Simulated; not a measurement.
# Ge2Nb2Tm, a composed functional: a self-consistent calculation at fixed positions

Program: an electronic-structure code (development build), plane waves with its own PAW datasets. The cell is a known structure type with other elements put in, at an estimated volume. It was generated, and needn't be a real material.

## Input

Lengths are in Å, energies in eV and positions fractional. Keys for the starting density, mixing and convergence are left out.

```yaml
crystal:
  lattice:
    - [2.116056, 3.665115, 0.0]
    - [-2.116056, 3.665115, 0.0]
    - [0.0, 0.0, 6.907098]
  atoms:
    - { symbol: Ge, position: [0.3333, 0.3334, 0.27192] }
    - { symbol: Ge, position: [0.6667, 0.6666, 0.72808] }
    - { symbol: Nb, position: [0.3333, 0.3334, 0.6387] }
    - { symbol: Nb, position: [0.6667, 0.6666, 0.3613] }
    - { symbol: Tm, position: [0.0, 0.0, 0.0] }
kpoints:
  mp_grid: { grid: [5, 5, 3], shift: [0.0, 0.0, 0.0] }
magnetization:
  spin_polarized: false
scf:
  occupations: { method: fermi_dirac }
  lower_state_search: standard
hamiltonian:
  pseudopotentials: { kind: paw }
  xc: { exchange: r2scan, correlation: pbesol }
basis:
  ecutwfc: 500
```

## Result

- Free energy: -30692.3374 eV per cell, -6138.4675 eV per atom (its zero depends on the PAW datasets)
- Energy extrapolated to zero smearing: -30692.1537 eV per cell
- Valence electrons: 77
- k-points at the start of the run: 24
- Spin: not polarised

Electrons near each atom are the smooth valence density's integral over a sphere (radii in Å: Ge 1.40, Nb 1.40, Tm 1.40). The spheres may overlap, only waves up to 11 Å⁻¹ are summed, and the values aren't ionic charges.

| Atom | Electrons |
|---|---|
| Ge 1 | 13.59 |
| Ge 2 | 13.59 |
| Nb 3 | 11.44 |
| Nb 4 | 11.44 |
| Tm 5 | 20.83 |

Long-wave Fourier components of the smooth valence density, as its integral over the cell times exp(-iG·r), in electrons:

| h k l | d, Å | Re | Im |
|---|---|---|---|
| 0 0 1 | 6.907 | 2.85 | 0.00 |
| 0 1 0 | 3.665 | -1.67 | 0.00 |
| 1 1 0 | 3.665 | -1.64 | 0.00 |
| 1 0 0 | 3.665 | -1.64 | 0.00 |
| 0 0 2 | 3.454 | -5.93 | 0.00 |
| 0 1 1 | 3.238 | 14.8 | 0.00 |
| 0 1 -1 | 3.238 | 30.4 | 0.00 |
| 1 0 1 | 3.238 | 14.8 | 0.00 |
| 1 0 -1 | 3.238 | 30.4 | 0.00 |
| 1 1 1 | 3.238 | 30.4 | 0.00 |
| 1 1 -1 | 3.238 | 14.8 | 0.00 |
| 0 1 2 | 2.514 | 18.3 | 0.00 |
| 0 1 -2 | 2.514 | 28.5 | 0.00 |
| 1 0 2 | 2.514 | 18.3 | 0.00 |

This state isn't known to be the ground state.
